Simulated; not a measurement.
# Tl2I2Os, a composed functional: a self-consistent calculation at fixed positions

Program: an electronic-structure code (development build), plane waves with its own PAW datasets. The cell is a crystal's, with a point defect. It was generated, and needn't be a real material.

## Input

Lengths are in Å, energies in eV and positions fractional. Keys for the starting density, mixing and convergence are left out.

```yaml
crystal:
  lattice:
    - [8.67041, 0.018151, 0.010345]
    - [0.009076, 4.301125, 0.010247]
    - [0.005172, 0.010247, 4.327907]
  atoms:
    - { symbol: Tl, position: [0.999445, 0.997027, 0.01197] }
    - { symbol: Tl, position: [0.505848, 0.995098, 0.995471] }
    - { symbol: I, position: [0.251983, 0.501252, 0.497767] }
    - { symbol: I, position: [0.74434, 0.51259, 0.505875] }
    - { symbol: Os, position: [0.992296, 0.563442, 0.288416] }
kpoints:
  mp_grid: { grid: [2, 4, 4], shift: [0.5, 0.0, 0.5] }
magnetization:
  spin_polarized: false
scf:
  occupations: { method: fermi_dirac }
  lower_state_search: "off"
hamiltonian:
  pseudopotentials: { kind: paw }
  xc:
    exchange: { pbe: { weight: 1.0, kappa: 0.589, mu: 0.2265 } }
    correlation: pbe
basis:
  ecutwfc: 420
```

## Result

- Free energy: -49296.0243 eV per cell, -9859.2049 eV per atom (its zero depends on the PAW datasets)
- Energy extrapolated to zero smearing: -49295.9520 eV per cell
- Valence electrons: 76
- k-points at the start of the run: 16
- Spin: not polarised

Electrons near each atom are the smooth valence density's integral over a sphere (radii in Å: Tl 1.40, I 1.40, Os 1.40). The spheres may overlap, only waves up to 11 Å⁻¹ are summed, and the values aren't ionic charges.

| Atom | Electrons |
|---|---|
| Tl 1 | 11.68 |
| Tl 2 | 11.11 |
| I 3 | 15.19 |
| I 4 | 15.25 |
| Os 5 | 15.40 |

Long-wave Fourier components of the smooth valence density, as its integral over the cell times exp(-iG·r), in electrons:

| h k l | d, Å | Re | Im |
|---|---|---|---|
| 1 0 0 | 8.670 | 14.2 | 1.17 |
| 2 0 0 | 4.335 | 4.79 | -0.03 |
| 0 0 1 | 4.328 | -10.2 | -11.9 |
| 0 1 0 | 4.301 | -18.3 | 6.28 |
| 1 0 1 | 3.876 | -2.08 | -11.6 |
| 1 0 -1 | 3.869 | -1.90 | 12.1 |
| 1 1 0 | 3.860 | -10.8 | 4.13 |
| 1 -1 0 | 3.847 | -8.65 | -4.33 |
| 2 0 1 | 3.067 | 33.4 | -9.86 |
| 2 1 0 | 3.060 | 25.7 | 2.25 |
| 2 0 -1 | 3.059 | 31.4 | 9.44 |
| 0 1 1 | 3.058 | 39.9 | 6.34 |
| 2 -1 0 | 3.047 | 26.2 | -3.92 |
| 0 1 -1 | 3.043 | 32.8 | -9.12 |

This state isn't known to be the ground state.
